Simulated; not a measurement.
# Na8F7, LDA: a self-consistent calculation at fixed positions

Program: an electronic-structure code (development build), plane waves with its own PAW datasets. The cell is a crystal's, with a point defect. It was generated, and needn't be a real material.

## Input

Lengths are in Å, energies in eV and positions fractional. Keys for the starting density, mixing and convergence are left out.

```yaml
crystal:
  lattice:
    - [0.0, 4.63138209, 4.63138209]
    - [4.63138209, 0.0, 4.63138209]
    - [4.63138209, 4.63138209, 0.0]
  atoms:
    - { symbol: Na, position: [0.0, 0.0, 0.0] }
    - { symbol: Na, position: [0.0, 0.0, 0.5], spin: 0.1667 }
    - { symbol: Na, position: [0.0, 0.5, 0.0], spin: 0.1667 }
    - { symbol: Na, position: [0.0, 0.5, 0.5], spin: 0.1667 }
    - { symbol: Na, position: [0.5, 0.0, 0.0], spin: 0.1667 }
    - { symbol: Na, position: [0.5, 0.0, 0.5], spin: 0.1667 }
    - { symbol: Na, position: [0.5, 0.5, 0.0], spin: 0.1667 }
    - { symbol: Na, position: [0.5, 0.5, 0.5] }
    - { symbol: F, position: [0.25, 0.25, 0.25] }
    - { symbol: F, position: [0.25, 0.25, 0.75] }
    - { symbol: F, position: [0.25, 0.75, 0.25] }
    - { symbol: F, position: [0.25, 0.75, 0.75] }
    - { symbol: F, position: [0.75, 0.25, 0.25] }
    - { symbol: F, position: [0.75, 0.25, 0.75] }
    - { symbol: F, position: [0.75, 0.75, 0.25] }
kpoints:
  mp_grid: { grid: [4, 4, 4], shift: [0.0, 0.0, 0.0] }
magnetization:
  spin_polarized: true
scf:
  occupations: { method: fermi_dirac, width: 0.0997 }
hamiltonian:
  pseudopotentials: { kind: paw }
  xc: lda
basis:
  ecutwfc: 420
```

## Result

- Free energy: -17307.1017 eV per cell, -1153.8068 eV per atom (its zero depends on the PAW datasets)
- Energy extrapolated to zero smearing: -17307.0760 eV per cell
- Valence electrons: 121
- k-points at the start of the run: 8
- Spin: collinear
- Total spin moment of the cell: about 0.6 μB

Electrons near each atom are the smooth valence density's integral over a sphere (radii in Å: Na 1.40, F 0.96). The spheres may overlap, only waves up to 11 Å⁻¹ are summed, and the values aren't ionic charges. The spin moments are the program's own, from other spheres that don't overlap.

| Atom | Electrons | Spin moment, μB |
|---|---|---|
| Na 1 | 8.48 | 0.00 |
| Na 2 | 8.45 | 0.01 |
| Na 3 | 8.45 | 0.01 |
| Na 4 | 8.45 | 0.01 |
| Na 5 | 8.45 | 0.01 |
| Na 6 | 8.45 | 0.01 |
| Na 7 | 8.45 | 0.01 |
| Na 8 | 8.48 | 0.00 |
| F 9 | 6.69 | 0.00 |
| F 10 | 6.69 | 0.01 |
| F 11 | 6.69 | 0.01 |
| F 12 | 6.69 | 0.01 |
| F 13 | 6.69 | 0.01 |
| F 14 | 6.69 | 0.01 |
| F 15 | 6.69 | 0.01 |

Long-wave Fourier components of the smooth valence density, as its integral over the cell times exp(-iG·r), in electrons:

| h k l | d, Å | Re | Im |
|---|---|---|---|
| 0 0 1 | 5.348 | 0.00 | -6.57 |
| 0 1 0 | 5.348 | 0.00 | -6.57 |
| 1 0 0 | 5.348 | 0.00 | -6.57 |
| 1 1 1 | 5.348 | 0.00 | 6.57 |
| 0 1 1 | 4.631 | 6.42 | 0.00 |
| 1 0 1 | 4.631 | 6.42 | 0.00 |
| 1 1 0 | 4.631 | 6.42 | 0.00 |
| 0 1 -1 | 3.275 | -5.73 | 0.00 |
| 1 0 -1 | 3.275 | -5.73 | 0.00 |
| 1 1 2 | 3.275 | -5.73 | 0.00 |
| 1 2 1 | 3.275 | -5.73 | 0.00 |
| 1 -1 0 | 3.275 | -5.73 | 0.00 |
| 2 1 1 | 3.275 | -5.73 | 0.00 |
| 0 1 2 | 2.793 | 0.00 | 5.28 |

This state isn't known to be the ground state.
